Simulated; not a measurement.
# Ho4In2Ge4, PBEsol: a self-consistent calculation at fixed positions

Program: an electronic-structure code (development build), plane waves with its own PAW datasets. The cell is a known structure type with other elements put in, at an estimated volume. It was generated, and needn't be a real material.

## Input

Lengths are in Å, energies in eV and positions fractional. Keys for the starting density, mixing and convergence are left out.

```yaml
crystal:
  lattice:
    - [7.39278368, 0.0, 0.0]
    - [0.0, 7.39278368, 0.0]
    - [0.0, 0.0, 4.41872479]
  atoms:
    - { symbol: Ho, position: [0.17477, 0.67477, 0.5] }
    - { symbol: Ho, position: [0.32523, 0.17477, 0.5] }
    - { symbol: Ho, position: [0.82523, 0.32523, 0.5] }
    - { symbol: Ho, position: [0.67477, 0.82523, 0.5] }
    - { symbol: In, position: [0.0, 0.0, 0.0] }
    - { symbol: In, position: [0.5, 0.5, 0.0] }
    - { symbol: Ge, position: [0.377, 0.877, 0.0] }
    - { symbol: Ge, position: [0.123, 0.377, 0.0] }
    - { symbol: Ge, position: [0.623, 0.123, 0.0] }
    - { symbol: Ge, position: [0.877, 0.623, 0.0] }
kpoints:
  mp_grid: { grid: [3, 3, 4], shift: [0.0, 0.0, 0.0] }
magnetization:
  spin_polarized: false
scf:
  occupations: { method: fermi_dirac, width: 0.1323 }
  lower_state_search: "off"
hamiltonian:
  pseudopotentials: { kind: paw }
  xc: pbesol
basis:
  ecutwfc: 420
```

## Result

- Free energy: -72896.1394 eV per cell, -7289.6139 eV per atom (its zero depends on the PAW datasets)
- Energy extrapolated to zero smearing: -72894.2089 eV per cell
- Valence electrons: 166
- k-points at the start of the run: 9
- Spin: not polarised

Electrons near each atom are the smooth valence density's integral over a sphere (radii in Å: Ho 1.40, In 1.40, Ge 1.40). The spheres may overlap, only waves up to 11 Å⁻¹ are summed, and the values aren't ionic charges.

| Atom | Electrons |
|---|---|
| Ho 1 | 18.93 |
| Ho 2 | 18.93 |
| Ho 3 | 18.93 |
| Ho 4 | 18.93 |
| In 5 | 11.44 |
| In 6 | 11.44 |
| Ge 7 | 12.96 |
| Ge 8 | 12.96 |
| Ge 9 | 12.96 |
| Ge 10 | 12.96 |

Long-wave Fourier components of the smooth valence density, as its integral over the cell times exp(-iG·r), in electrons:

| h k l | d, Å | Re | Im |
|---|---|---|---|
| 1 1 0 | 5.228 | -18.5 | 0.00 |
| 1 -1 0 | 5.228 | -18.5 | 0.00 |
| 0 0 1 | 4.419 | -0.85 | 0.00 |
| 0 2 0 | 3.696 | -17.1 | 0.00 |
| 2 0 0 | 3.696 | -17.1 | 0.00 |
| 1 1 1 | 3.375 | 7.59 | 0.00 |
| 1 1 -1 | 3.375 | 7.59 | 0.00 |
| 1 -1 1 | 3.375 | 7.59 | 0.00 |
| 1 -1 -1 | 3.375 | 7.59 | 0.00 |
| 1 2 0 | 3.306 | -13.0 | 0.00 |
| 1 -2 0 | 3.306 | 13.0 | 0.00 |
| 2 1 0 | 3.306 | 13.0 | 0.00 |
| 2 -1 0 | 3.306 | -13.0 | 0.00 |
| 0 2 1 | 2.835 | 45.7 | 0.00 |

This state isn't known to be the ground state.
